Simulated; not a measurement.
# La4Cu4Si4, a composed functional: a self-consistent calculation at fixed positions

Program: an electronic-structure code (development build), plane waves with its own PAW datasets. The cell is strained, with displaced atoms. It was generated, and needn't be a real material.

## Input

Lengths are in Å, energies in eV and positions fractional. Keys for the starting density, mixing and convergence are left out.

```yaml
crystal:
  lattice:
    - [6.359311, 3.692876, 0.012323]
    - [-2.120024, 3.693316, -0.013423]
    - [4.264278, -0.015643, 8.16713]
  atoms:
    - { symbol: La, position: [0.977608, 0.079543, 0.031795] }
    - { symbol: La, position: [0.505577, 0.476874, 0.998508] }
    - { symbol: La, position: [0.256781, 0.723166, 0.477993] }
    - { symbol: La, position: [0.73475, 0.179177, 0.493384] }
    - { symbol: Cu, position: [0.035385, 0.63744, 0.285301] }
    - { symbol: Cu, position: [0.496315, 0.170163, 0.283097] }
    - { symbol: Cu, position: [0.440974, 0.94428, 0.773178] }
    - { symbol: Cu, position: [0.982889, 0.415126, 0.753274] }
    - { symbol: Si, position: [0.311143, 0.409454, 0.754794] }
    - { symbol: Si, position: [0.805326, 0.839805, 0.744673] }
    - { symbol: Si, position: [0.182004, 0.107028, 0.260059] }
    - { symbol: Si, position: [0.688653, 0.626714, 0.229557] }
kpoints:
  mp_grid: { grid: [3, 5, 3], shift: [0.0, 0.0, 0.0] }
magnetization:
  spin_polarized: false
scf:
  occupations: { method: cold, width: 0.0793 }
  lower_state_search: "off"
hamiltonian:
  pseudopotentials: { kind: paw }
  xc: { exchange: r2scan, correlation: pbe }
basis:
  ecutwfc: 500
```

## Result

- Free energy: -54141.1484 eV per cell, -4511.7624 eV per atom (its zero depends on the PAW datasets)
- Energy extrapolated to zero smearing: -54141.1485 eV per cell
- Valence electrons: 136
- k-points at the start of the run: 23
- Spin: not polarised

Electrons near each atom are the smooth valence density's integral over a sphere (radii in Å: La 1.40, Cu 1.40, Si 1.40). The spheres may overlap, only waves up to 11 Å⁻¹ are summed, and the values aren't ionic charges.

| Atom | Electrons |
|---|---|
| La 1 | 8.21 |
| La 2 | 8.20 |
| La 3 | 8.26 |
| La 4 | 8.19 |
| Cu 5 | 18.75 |
| Cu 6 | 18.78 |
| Cu 7 | 18.72 |
| Cu 8 | 18.64 |
| Si 9 | 3.48 |
| Si 10 | 3.37 |
| Si 11 | 3.59 |
| Si 12 | 3.50 |

Long-wave Fourier components of the smooth valence density, as the integral over the cell of the density times exp(-iG·r), in electrons:

| h k l | d, Å | Re | Im |
|---|---|---|---|
| 0 0 1 | 8.154 | -4.65 | -2.72 |
| 1 0 1 | 6.712 | -1.96 | 1.74 |
| 1 0 0 | 6.695 | -0.56 | -7.36 |
| 1 0 2 | 4.378 | 3.54 | 2.84 |
| 1 0 -1 | 4.364 | -1.34 | 1.27 |
| 0 1 -1 | 4.127 | -0.61 | -5.01 |
| 0 1 0 | 4.114 | -1.10 | -7.07 |
| 0 0 2 | 4.077 | -46.5 | 18.6 |
| 1 1 0 | 3.693 | -22.1 | 9.76 |
| 1 -1 1 | 3.677 | -9.70 | -6.25 |
| 2 0 1 | 3.677 | -8.16 | 1.94 |
| 1 1 -1 | 3.369 | -38.0 | -0.60 |
| 0 1 -2 | 3.363 | 4.41 | 0.57 |
| 1 -1 2 | 3.361 | 49.7 | 2.72 |

This state isn't known to be the ground state.
